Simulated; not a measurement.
# Ni6Nb2, a composed functional: a self-consistent calculation at fixed positions

Program: an electronic-structure code (development build), plane waves with its own PAW datasets. The cell is strained, with displaced atoms. It was generated, and needn't be a real material.

## Input

Lengths are in Å, energies in eV and positions fractional. Keys for the starting density, mixing and convergence are left out.

```yaml
crystal:
  lattice:
    - [5.328382, -0.069114, -0.048661]
    - [-0.05755, 4.301009, 0.028154]
    - [-0.04342, 0.030169, 4.592774]
  atoms:
    - { symbol: Ni, position: [0.274082, 0.057733, 0.832859] }
    - { symbol: Ni, position: [0.762026, 0.055753, 0.850048] }
    - { symbol: Ni, position: [0.741943, 0.506002, 0.182472] }
    - { symbol: Ni, position: [0.224584, 0.500784, 0.178708] }
    - { symbol: Nb, position: [0.016504, 0.985672, 0.256579] }
    - { symbol: Nb, position: [0.438461, 0.501346, 0.629985] }
    - { symbol: Ni, position: [0.00585, 0.500632, 0.65544] }
    - { symbol: Ni, position: [0.509321, 0.003994, 0.365027] }
kpoints:
  mp_grid: { grid: [2, 3, 3], shift: [0, 0, 0] }
magnetization:
  spin_polarized: false
scf:
  occupations: { method: methfessel_paxton, width: 0.0176 }
hamiltonian:
  pseudopotentials: { kind: paw }
  xc:
    exchange: pbe
    correlation: pbe
    exx: { coeff: 0.137, omega: 0.198 }
basis:
  ecutwfc: 420
```

## Result

The hybrid ran on the mesh above. Its free energy and density were then corrected to a 4×4×4 mesh, by adding the change that a PBE run showed between the two meshes.

- Free energy: -44137.9646 eV per cell, -5517.2456 eV per atom (its zero depends on the PAW datasets)
- Valence electrons: 134
- k-points at the start of the run: 10
- Spin: not polarised

Electrons near each atom are the smooth valence density's integral over a sphere (radii in Å: Ni 1.38, Nb 1.40). The spheres may overlap, only waves up to 11 Å⁻¹ are summed, and the values aren't ionic charges.

| Atom | Electrons |
|---|---|
| Ni 1 | 18.08 |
| Ni 2 | 17.84 |
| Ni 3 | 17.81 |
| Ni 4 | 18.14 |
| Nb 5 | 11.49 |
| Nb 6 | 11.58 |
| Ni 7 | 17.89 |
| Ni 8 | 17.94 |

Long-wave Fourier components of the smooth valence density, as the integral over the cell of the density times exp(-iG·r), in electrons:

| h k l | d, Å | Re | Im |
|---|---|---|---|
| 1 0 0 | 5.326 | 1.27 | -4.29 |
| 0 0 1 | 4.592 | 4.28 | -3.52 |
| 0 1 0 | 4.300 | -2.00 | -9.65 |
| 1 0 -1 | 3.510 | 2.91 | -4.46 |
| 1 0 1 | 3.447 | 9.82 | 10.5 |
| 1 -1 0 | 3.389 | -16.3 | 2.09 |
| 1 1 0 | 3.304 | -17.3 | 4.86 |
| 0 1 1 | 3.159 | 14.7 | 8.10 |
| 0 1 -1 | 3.119 | -3.42 | -18.0 |
| 1 -1 -1 | 2.756 | 13.0 | 1.67 |
| 1 -1 1 | 2.699 | 8.48 | -3.22 |
| 1 1 -1 | 2.684 | 12.3 | 1.51 |
| 1 1 1 | 2.680 | 9.54 | -3.47 |
| 2 0 0 | 2.663 | -14.4 | 0.90 |

This state isn't known to be the ground state. Spin polarisation was switched off, and a magnetic state may lie much lower.
